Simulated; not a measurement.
# Al4O6, a composed functional: a self-consistent calculation at fixed positions

Program: an electronic-structure code (development build), plane waves with its own PAW datasets. The cell is a known structure type with other elements put in, at an estimated volume, with no exact symmetry. It was generated, and needn't be a real material.

## Input

Lengths are in Å, energies in eV and positions fractional. Keys for the starting density, mixing and convergence are left out.

```yaml
crystal:
  lattice:
    - [4.70747138, -0.00248645, 0.00244235]
    - [-2.35588891, 4.09990442, 0.00259168]
    - [0.00366002, -2.72842801, 4.30440441]
  atoms:
    - { symbol: Al, position: [0.361884, 0.724119, 0.050734] }
    - { symbol: Al, position: [0.214588, 0.360952, 0.465535] }
    - { symbol: Al, position: [0.651991, 0.278077, 0.924728] }
    - { symbol: Al, position: [0.861637, 0.715448, 0.575418] }
    - { symbol: O, position: [0.526342, 0.43229, 0.702775] }
    - { symbol: O, position: [0.225154, 0.796487, 0.774167] }
    - { symbol: O, position: [0.983954, 0.235087, 0.790757] }
    - { symbol: O, position: [0.444293, 0.496755, 0.243819] }
    - { symbol: O, position: [0.791667, 0.169367, 0.248763] }
    - { symbol: O, position: [0.086174, 0.868013, 0.268428] }
kpoints:
  mp_grid: { grid: [5, 5, 4], shift: [0.5, 0.5, 0.5] }
magnetization:
  spin_polarized: false
scf:
  occupations: { method: fermi_dirac }
  lower_state_search: "off"
hamiltonian:
  pseudopotentials: { kind: paw }
  xc: { exchange: { pbe: 0.51, rpw86: 0.49 }, correlation: lyp }
basis:
  ecutwfc: 420
```

## Result

- Free energy: -5612.7325 eV per cell, -561.2732 eV per atom (its zero depends on the PAW datasets)
- Energy extrapolated to zero smearing: -5612.7325 eV per cell
- Valence electrons: 48
- k-points at the start of the run: 50
- Spin: not polarised

Electrons near each atom are the smooth valence density's integral over a sphere (radii in Å: Al 1.40, O 0.95). The spheres may overlap, only waves up to 11 Å⁻¹ are summed, and the values aren't ionic charges.

| Atom | Electrons |
|---|---|
| Al 1 | 4.33 |
| Al 2 | 5.38 |
| Al 3 | 3.64 |
| Al 4 | 3.68 |
| O 5 | 6.02 |
| O 6 | 6.03 |
| O 7 | 5.98 |
| O 8 | 5.96 |
| O 9 | 5.90 |
| O 10 | 5.90 |

Long-wave Fourier components of the smooth valence density, as its integral over the cell times exp(-iG·r), in electrons:

| h k l | d, Å | Re | Im |
|---|---|---|---|
| 0 0 1 | 4.307 | 0.18 | -0.15 |
| 0 1 -1 | 3.905 | 0.18 | 3.00 |
| 1 -1 0 | 3.894 | 1.70 | 0.34 |
| 1 0 0 | 3.893 | 1.51 | -3.36 |
| 0 1 0 | 3.464 | -2.68 | -2.90 |
| 1 -1 1 | 3.452 | -2.64 | -0.17 |
| 1 0 -1 | 3.447 | -2.45 | -0.51 |
| 1 0 1 | 2.535 | 4.63 | -0.37 |
| 0 1 -2 | 2.535 | 1.29 | -1.57 |
| 1 -1 -1 | 2.534 | -2.32 | 4.15 |
| 1 -2 1 | 2.364 | -11.8 | 1.22 |
| 1 1 -1 | 2.362 | -6.84 | 1.34 |
| 2 -1 0 | 2.354 | -12.5 | 1.56 |
| 0 1 1 | 2.188 | 1.69 | -2.59 |

This state isn't known to be the ground state.
